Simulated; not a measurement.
# Si2Fe4, r2SCAN: a self-consistent calculation at fixed positions

Program: an electronic-structure code (development build), plane waves with its own PAW datasets. The cell is a known structure type with other elements put in, at an estimated volume. It was generated, and needn't be a real material.

## Input

Lengths are in Å, energies in eV and positions fractional. Keys for the starting density, mixing and convergence are left out.

```yaml
crystal:
  lattice:
    - [0.0, 3.302897, 3.302897]
    - [3.302897, 0.0, 3.302897]
    - [3.302897, 3.302897, 0.0]
  atoms:
    - { symbol: Si, position: [0.0, 0.0, 0.0] }
    - { symbol: Si, position: [0.25, 0.25, 0.25] }
    - { symbol: Fe, position: [0.625, 0.625, 0.625] }
    - { symbol: Fe, position: [0.125, 0.625, 0.625] }
    - { symbol: Fe, position: [0.625, 0.625, 0.125] }
    - { symbol: Fe, position: [0.625, 0.125, 0.625] }
kpoints:
  mp_grid: { grid: [5, 5, 5], shift: [0.0, 0.0, 0.0] }
magnetization:
  spin_polarized: false
scf:
  occupations: { method: fermi_dirac }
  lower_state_search: "off"
hamiltonian:
  pseudopotentials: { kind: paw }
  xc: r2scan
basis:
  ecutwfc: 500
```

## Result

- Free energy: -19217.1841 eV per cell, -3202.8640 eV per atom (its zero depends on the PAW datasets)
- Energy extrapolated to zero smearing: -19216.9937 eV per cell
- Valence electrons: 72
- k-points at the start of the run: 10
- Spin: not polarised

Electrons near each atom are the smooth valence density's integral over a sphere (radii in Å: Si 1.40, Fe 1.40). The spheres may overlap, only waves up to 11 Å⁻¹ are summed, and the values aren't ionic charges.

| Atom | Electrons |
|---|---|
| Si 1 | 3.27 |
| Si 2 | 3.27 |
| Fe 3 | 16.30 |
| Fe 4 | 16.30 |
| Fe 5 | 16.30 |
| Fe 6 | 16.30 |

Long-wave Fourier components of the smooth valence density, as its integral over the cell times exp(-iG·r), in electrons:

| h k l | d, Å | Re | Im |
|---|---|---|---|
| 0 0 1 | 3.814 | -16.5 | 16.5 |
| 0 1 0 | 3.814 | -16.5 | 16.5 |
| 1 0 0 | 3.814 | -16.5 | 16.5 |
| 1 1 1 | 3.814 | -16.5 | -16.5 |
| 1 2 1 | 2.336 | 0.57 | 0.00 |
| 2 1 1 | 2.336 | 0.57 | 0.00 |
| 0 1 -1 | 2.336 | 0.57 | 0.00 |
| 1 0 -1 | 2.336 | 0.57 | 0.00 |
| 1 1 2 | 2.336 | 0.57 | 0.00 |
| 1 -1 0 | 2.336 | 0.57 | 0.00 |
| 0 1 2 | 1.992 | 11.7 | 11.7 |
| 0 2 1 | 1.992 | 11.7 | 11.7 |
| 1 0 2 | 1.992 | 11.7 | 11.7 |
| 1 1 -1 | 1.992 | 11.7 | -11.7 |

This state isn't known to be the ground state.
